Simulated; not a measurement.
# Zn4Ga4Ni4, PBE: a self-consistent calculation at fixed positions

Program: an electronic-structure code (development build), plane waves with its own PAW datasets. The cell is a known structure type with other elements put in, then strained and with its atoms displaced. It was generated, and needn't be a real material.

## Input

Lengths are in Å, energies in eV and positions fractional. Keys for the starting density, mixing and convergence are left out.

```yaml
crystal:
  lattice:
    - [6.1864, -0.155872, -0.118542]
    - [-0.098966, 3.91314, 0.053486]
    - [-0.121428, 0.086291, 6.569362]
  atoms:
    - { symbol: Zn, position: [0.198533, 0.263254, 0.973715] }
    - { symbol: Zn, position: [0.297392, 0.724362, 0.481979] }
    - { symbol: Zn, position: [0.700287, 0.245799, 0.511243] }
    - { symbol: Zn, position: [0.798253, 0.738365, 0.017135] }
    - { symbol: Ga, position: [0.604348, 0.256004, 0.820321] }
    - { symbol: Ga, position: [0.91513, 0.74438, 0.328934] }
    - { symbol: Ga, position: [0.105899, 0.288964, 0.678059] }
    - { symbol: Ga, position: [0.418171, 0.772985, 0.187745] }
    - { symbol: Ni, position: [0.566525, 0.240135, 0.186402] }
    - { symbol: Ni, position: [0.919455, 0.763299, 0.682572] }
    - { symbol: Ni, position: [0.075664, 0.265601, 0.306398] }
    - { symbol: Ni, position: [0.407336, 0.755001, 0.813489] }
kpoints:
  mp_grid: { grid: [3, 5, 3], shift: [0.0, 0.5, 0.0] }
magnetization:
  spin_polarized: false
scf:
  occupations: { method: fermi_dirac }
  lower_state_search: "off"
hamiltonian:
  pseudopotentials: { kind: paw }
  xc: pbe
basis:
  ecutwfc: 420
```

## Result

- Free energy: -51762.3260 eV per cell, -4313.5272 eV per atom (its zero depends on the PAW datasets)
- Energy extrapolated to zero smearing: -51762.2412 eV per cell
- Valence electrons: 172
- k-points at the start of the run: 23
- Spin: not polarised

Electrons near each atom are the smooth valence density's integral over a sphere (radii in Å: Zn 1.40, Ga 1.40, Ni 1.38). The spheres may overlap, only waves up to 11 Å⁻¹ are summed, and the values aren't ionic charges.

| Atom | Electrons |
|---|---|
| Zn 1 | 11.84 |
| Zn 2 | 11.81 |
| Zn 3 | 11.72 |
| Zn 4 | 11.67 |
| Ga 5 | 12.54 |
| Ga 6 | 12.77 |
| Ga 7 | 12.82 |
| Ga 8 | 12.88 |
| Ni 9 | 18.15 |
| Ni 10 | 17.92 |
| Ni 11 | 17.98 |
| Ni 12 | 17.93 |

Long-wave Fourier components of the smooth valence density, as its integral over the cell times exp(-iG·r), in electrons:

| h k l | d, Å | Re | Im |
|---|---|---|---|
| 0 0 1 | 6.564 | -1.03 | -0.29 |
| 1 0 0 | 6.177 | 0.23 | -1.83 |
| 1 0 -1 | 4.583 | -25.6 | -1.59 |
| 1 0 1 | 4.419 | -23.4 | 1.01 |
| 0 1 0 | 3.909 | -3.34 | 0.12 |
| 0 1 1 | 3.396 | -12.5 | -3.00 |
| 1 -1 0 | 3.380 | -4.67 | 2.22 |
| 0 1 -1 | 3.321 | 16.2 | -0.39 |
| 0 0 2 | 3.282 | -29.6 | 1.44 |
| 1 1 0 | 3.231 | -4.38 | 4.51 |
| 2 0 0 | 3.089 | 16.1 | 0.52 |
| 1 -1 -1 | 3.058 | 13.4 | -2.94 |
| 1 -1 1 | 2.955 | 11.8 | -0.09 |
| 1 0 -2 | 2.943 | -8.92 | 1.89 |

This state isn't known to be the ground state.
